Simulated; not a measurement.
# Ho2O2Cl2, PBE: a self-consistent calculation at fixed positions

Program: an electronic-structure code (development build), plane waves with its own PAW datasets. The cell is a known structure type with other elements put in, at an estimated volume. It was generated, and needn't be a real material.

## Input

Lengths are in Å, energies in eV and positions fractional. Keys for the starting density, mixing and convergence are left out.

```yaml
crystal:
  lattice:
    - [3.963444, 0.0, 0.0]
    - [0.0, 3.963444, 0.0]
    - [0.0, 0.0, 6.709799]
  atoms:
    - { symbol: Ho, position: [0.0, 0.5, 0.18] }
    - { symbol: Ho, position: [0.5, 0.0, 0.82] }
    - { symbol: O, position: [0.0, 0.0, 0.0] }
    - { symbol: O, position: [0.5, 0.5, 0.0] }
    - { symbol: Cl, position: [0.0, 0.5, 0.64] }
    - { symbol: Cl, position: [0.5, 0.0, 0.36] }
kpoints:
  mp_grid: { grid: [5, 5, 3], shift: [0.5, 0.5, 0.0] }
magnetization:
  spin_polarized: false
scf:
  occupations: { method: fermi_dirac }
  lower_state_search: "off"
hamiltonian:
  pseudopotentials: { kind: paw }
  xc: pbe
basis:
  ecutwfc: 420
```

## Result

- Free energy: -25938.7648 eV per cell, -4323.1275 eV per atom (its zero depends on the PAW datasets)
- Energy extrapolated to zero smearing: -25938.0922 eV per cell
- Valence electrons: 68
- k-points at the start of the run: 12
- Spin: not polarised

Electrons near each atom are the smooth valence density's integral over a sphere (radii in Å: Ho 1.40, O 0.95, Cl 1.28). The spheres may overlap, only waves up to 11 Å⁻¹ are summed, and the values aren't ionic charges.

| Atom | Electrons |
|---|---|
| Ho 1 | 18.86 |
| Ho 2 | 18.86 |
| O 3 | 5.64 |
| O 4 | 5.64 |
| Cl 5 | 6.25 |
| Cl 6 | 6.25 |

Long-wave Fourier components of the smooth valence density, as its integral over the cell times exp(-iG·r), in electrons:

| h k l | d, Å | Re | Im |
|---|---|---|---|
| 0 0 1 | 6.710 | 19.6 | 0.00 |
| 0 1 1 | 3.413 | 0.00 | 20.0 |
| 0 1 -1 | 3.413 | 0.00 | -20.0 |
| 1 0 1 | 3.413 | 0.00 | -20.0 |
| 1 0 -1 | 3.413 | 0.00 | 20.0 |
| 0 0 2 | 3.355 | -10.3 | 0.00 |
| 1 1 0 | 2.803 | -23.5 | 0.00 |
| 1 -1 0 | 2.803 | -23.5 | 0.00 |
| 1 1 1 | 2.586 | 1.33 | 0.00 |
| 1 1 -1 | 2.586 | 1.33 | 0.00 |
| 1 -1 1 | 2.586 | 1.33 | 0.00 |
| 1 -1 -1 | 2.586 | 1.33 | 0.00 |
| 0 1 2 | 2.561 | 0.00 | 23.9 |
| 0 1 -2 | 2.561 | 0.00 | -23.9 |

This state isn't known to be the ground state.
